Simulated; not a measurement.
# LiPt, PBE: a self-consistent calculation at fixed positions

Program: an electronic-structure code (development build), plane waves with its own PAW datasets. The cell is a known structure type with other elements put in, then strained and with its atoms displaced. It was generated, and needn't be a real material.

## Input

Lengths are in Å, energies in eV and positions fractional. Keys for the starting density, mixing and convergence are left out.

```yaml
crystal:
  lattice:
    - [0.047968, 2.328446, 2.348385]
    - [2.341629, 0.106499, 2.289854]
    - [2.441611, 2.369897, 0.006517]
  atoms:
    - { symbol: Li, position: [0.958851, 0.079597, 0.991449] }
    - { symbol: Pt, position: [0.505786, 0.634533, 0.516916] }
kpoints:
  mp_grid: { grid: [7, 7, 7], shift: [0.5, 0.0, 0.5] }
magnetization:
  spin_polarized: false
scf:
  occupations: { method: fermi_dirac, width: 0.0289 }
  lower_state_search: "off"
hamiltonian:
  pseudopotentials: { kind: paw }
  xc: pbe
basis:
  ecutwfc: 420
```

## Result

- Free energy: -12726.9248 eV per cell, -6363.4624 eV per atom (its zero depends on the PAW datasets)
- Energy extrapolated to zero smearing: -12726.9233 eV per cell
- Valence electrons: 21
- k-points at the start of the run: 172
- Spin: not polarised

Electrons near each atom are the smooth valence density's integral over a sphere (radii in Å: Li 1.40, Pt 1.40). The spheres may overlap, only waves up to 11 Å⁻¹ are summed, and the values aren't ionic charges.

| Atom | Electrons |
|---|---|
| Li 1 | 4.65 |
| Pt 2 | 16.94 |

Long-wave Fourier components of the smooth valence density, as its integral over the cell times exp(-iG·r), in electrons:

| h k l | d, Å | Re | Im |
|---|---|---|---|
| 1 1 1 | 2.747 | -3.68 | 7.99 |
| 0 0 1 | 2.735 | -8.05 | 1.16 |
| 1 0 0 | 2.673 | -7.94 | 0.82 |
| 0 1 0 | 2.583 | -4.65 | 6.14 |
| 0 1 1 | 2.364 | 6.29 | -7.45 |
| 1 1 0 | 2.315 | 6.68 | -6.58 |
| 1 0 1 | 2.292 | 9.39 | -0.63 |
| 1 1 2 | 1.700 | 3.44 | -4.29 |
| 1 0 -1 | 1.674 | 5.74 | 0.58 |
| 2 1 1 | 1.653 | 3.55 | -3.61 |
| 1 2 1 | 1.635 | -0.10 | -4.92 |
| 0 1 -1 | 1.605 | 4.07 | -3.39 |
| 1 -1 0 | 1.595 | 3.69 | 3.77 |
| 0 1 2 | 1.450 | -0.40 | 2.17 |

This state isn't known to be the ground state.
